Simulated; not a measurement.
# ErSe, r2SCAN: a self-consistent calculation at fixed positions

Program: an electronic-structure code (development build), plane waves with its own PAW datasets. The cell is a known structure type with other elements put in, at an estimated volume. It was generated, and needn't be a real material.

## Input

Lengths are in Å, energies in eV and positions fractional. Keys for the starting density, mixing and convergence are left out.

```yaml
crystal:
  lattice:
    - [0.0, 2.842754, 2.842754]
    - [2.842754, 0.0, 2.842754]
    - [2.842754, 2.842754, 0.0]
  atoms:
    - { symbol: Er, position: [0.0, 0.0, 0.0] }
    - { symbol: Se, position: [0.5, 0.5, 0.5] }
kpoints:
  mp_grid: { grid: [6, 6, 6], shift: [0.0, 0.0, 0.0] }
magnetization:
  spin_polarized: false
scf:
  occupations: { method: cold, width: 0.1009 }
hamiltonian:
  pseudopotentials: { kind: paw }
  xc: r2scan
basis:
  ecutwfc: 500
```

## Result

- Free energy: -17579.0684 eV per cell, -8789.5342 eV per atom (its zero depends on the PAW datasets)
- Energy extrapolated to zero smearing: -17579.0577 eV per cell
- Valence electrons: 38
- k-points at the start of the run: 112 (the crystal's symmetry wasn't imposed)
- Spin: not polarised

Electrons near each atom are the smooth valence density's integral over a sphere (radii in Å: Er 1.40, Se 1.40). The spheres may overlap, only waves up to 11 Å⁻¹ are summed, and the values aren't ionic charges.

| Atom | Electrons |
|---|---|
| Er 1 | 20.00 |
| Se 2 | 15.30 |

Long-wave Fourier components of the smooth valence density, as its integral over the cell times exp(-iG·r), in electrons:

| h k l | d, Å | Re | Im |
|---|---|---|---|
| 0 0 1 | 3.283 | 3.81 | 0.00 |
| 0 1 0 | 3.283 | 3.81 | 0.00 |
| 1 0 0 | 3.283 | 3.81 | 0.00 |
| 1 1 1 | 3.283 | 3.81 | 0.00 |
| 0 1 1 | 2.843 | 24.6 | 0.00 |
| 1 0 1 | 2.843 | 24.6 | 0.00 |
| 1 1 0 | 2.843 | 24.6 | 0.00 |
| 1 2 1 | 2.010 | 18.1 | 0.00 |
| 2 1 1 | 2.010 | 18.1 | 0.00 |
| 0 1 -1 | 2.010 | 18.1 | 0.00 |
| 1 0 -1 | 2.010 | 18.1 | 0.00 |
| 1 1 2 | 2.010 | 18.1 | 0.00 |
| 1 -1 0 | 2.010 | 18.1 | 0.00 |
| 0 1 2 | 1.714 | 1.90 | 0.00 |

This state isn't known to be the ground state.
